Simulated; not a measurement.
# In2Lu2Au2, HSE06: a self-consistent calculation at fixed positions

Program: an electronic-structure code (development build), plane waves with its own PAW datasets. The cell is a known structure type with other elements put in, then strained and with its atoms displaced. It was generated, and needn't be a real material.

## Input

Lengths are in Å, energies in eV and positions fractional. Keys for the starting density, mixing and convergence are left out.

```yaml
crystal:
  lattice:
    - [4.677015, -0.086534, -0.012418]
    - [-2.413448, 3.922606, 0.077157]
    - [-0.02018, 0.133133, 7.556784]
  atoms:
    - { symbol: In, position: [0.335461, 0.661229, 0.29199] }
    - { symbol: In, position: [0.657168, 0.350058, 0.79339] }
    - { symbol: Lu, position: [0.97265, 0.988392, 0.998338] }
    - { symbol: Lu, position: [0.999334, 0.996726, 0.488916] }
    - { symbol: Au, position: [0.336547, 0.655609, 0.708139] }
    - { symbol: Au, position: [0.675396, 0.337825, 0.194223] }
kpoints:
  mp_grid: { grid: [3, 3, 1], shift: [0, 0, 0] }
magnetization:
  spin_polarized: false
scf:
  occupations: { method: fermi_dirac }
hamiltonian:
  pseudopotentials: { kind: paw }
  xc: hse06
basis:
  ecutwfc: 420
```

## Result

The hybrid ran on the mesh above. Its free energy and density were then corrected to a 5×5×3 mesh, by adding the change that a PBE run showed between the two meshes.

- Free energy: -66976.1233 eV per cell, -11162.6872 eV per atom (its zero depends on the PAW datasets)
- Valence electrons: 114
- k-points at the start of the run: 5
- Spin: not polarised

Electrons near each atom are the smooth valence density's integral over a sphere (radii in Å: In 1.40, Lu 1.40, Au 1.40). The spheres may overlap, only waves up to 11 Å⁻¹ are summed, and the values aren't ionic charges.

| Atom | Electrons |
|---|---|
| In 1 | 11.68 |
| In 2 | 11.68 |
| Lu 3 | 22.75 |
| Lu 4 | 22.72 |
| Au 5 | 17.98 |
| Au 6 | 17.99 |

Long-wave Fourier components of the smooth valence density, as its integral over the cell times exp(-iG·r), in electrons:

| h k l | d, Å | Re | Im |
|---|---|---|---|
| 0 0 1 | 7.553 | 1.62 | -0.94 |
| 1 -1 0 | 4.071 | 18.2 | 2.01 |
| 1 0 0 | 3.938 | 15.1 | 3.73 |
| 0 1 0 | 3.876 | 13.2 | 1.87 |
| 0 0 2 | 3.776 | 0.09 | -3.65 |
| 1 -1 -1 | 3.618 | 6.55 | -10.2 |
| 1 -1 1 | 3.550 | -8.00 | -8.21 |
| 1 0 1 | 3.513 | 7.43 | 11.6 |
| 0 1 1 | 3.499 | -8.12 | -11.7 |
| 1 0 -1 | 3.471 | -8.60 | 16.3 |
| 0 1 -1 | 3.399 | 6.74 | -7.15 |
| 1 -1 -2 | 2.800 | 46.6 | -5.58 |
| 0 1 2 | 2.754 | 46.9 | 5.75 |
| 1 0 2 | 2.746 | 48.3 | 8.35 |

This state isn't known to be the ground state.
